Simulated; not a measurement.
# Te3OFe, B3LYP: a self-consistent calculation at fixed positions

Program: an electronic-structure code (development build), plane waves with its own PAW datasets. The cell is a known structure type with other elements put in, at an estimated volume. It was generated, and needn't be a real material.

## Input

Lengths are in Å, energies in eV and positions fractional. Keys for the starting density, mixing and convergence are left out.

```yaml
crystal:
  lattice:
    - [4.947179, 0.0, 0.0]
    - [0.0, 4.947179, 0.0]
    - [0.0, 0.0, 4.947179]
  atoms:
    - { symbol: Te, position: [0.0, 0.5, 0.5], spin: 0.0 }
    - { symbol: Te, position: [0.5, 0.0, 0.5], spin: 0.0 }
    - { symbol: Te, position: [0.5, 0.5, 0.0], spin: 0.0 }
    - { symbol: O, position: [0.5, 0.5, 0.5], spin: 0.0 }
    - { symbol: Fe, position: [0.0, 0.0, 0.0], spin: 4.0 }
kpoints:
  mp_grid: { grid: [2, 2, 2], shift: [0, 0, 0] }
magnetization:
  spin_polarized: true
scf:
  occupations: { method: fermi_dirac }
hamiltonian:
  pseudopotentials: { kind: paw }
  xc: b3lyp
basis:
  ecutwfc: 420
```

## Result

The hybrid ran on the mesh above. Its free energy and density were then corrected to a 4×4×4 mesh, by adding the change that a BLYP run showed between the two meshes.

- Free energy: -26035.3193 eV per cell, -5207.0639 eV per atom (its zero depends on the PAW datasets)
- Valence electrons: 70
- Spin: collinear
- Total spin moment of the cell: about 3.6 μB

Electrons near each atom are the smooth valence density's integral over a sphere (radii in Å: Te 1.40, O 0.95, Fe 1.40). The spheres may overlap, only waves up to 11 Å⁻¹ are summed, and the values aren't ionic charges. The spin moments are the program's own, from other spheres that don't overlap.

| Atom | Electrons | Spin moment, μB |
|---|---|---|
| Te 1 | 13.90 | 0.03 |
| Te 2 | 13.90 | 0.03 |
| Te 3 | 13.92 | 0.10 |
| O 4 | 5.56 | 0.01 |
| Fe 5 | 14.61 | 3.87 |

Long-wave Fourier components of the smooth valence density, as its integral over the cell times exp(-iG·r), in electrons:

| h k l | d, Å | Re | Im |
|---|---|---|---|
| 0 0 1 | 4.947 | -4.33 | 0.00 |
| 0 1 0 | 4.947 | -4.31 | 0.00 |
| 1 0 0 | 4.947 | -4.36 | 0.00 |
| 0 1 1 | 3.498 | 6.28 | 0.00 |
| 0 1 -1 | 3.498 | 6.28 | 0.00 |
| 1 0 1 | 3.498 | 6.22 | 0.00 |
| 1 0 -1 | 3.498 | 6.22 | 0.00 |
| 1 1 0 | 3.498 | 6.33 | 0.00 |
| 1 -1 0 | 3.498 | 6.33 | 0.00 |
| 1 1 1 | 2.856 | 33.4 | 0.00 |
| 1 1 -1 | 2.856 | 33.4 | 0.00 |
| 1 -1 1 | 2.856 | 33.4 | 0.00 |
| 1 -1 -1 | 2.856 | 33.4 | 0.00 |
| 0 0 2 | 2.474 | 37.0 | 0.00 |

This state isn't known to be the ground state. A hybrid can settle in a wrong state on a partly filled d or f shell, so these values are doubtful.
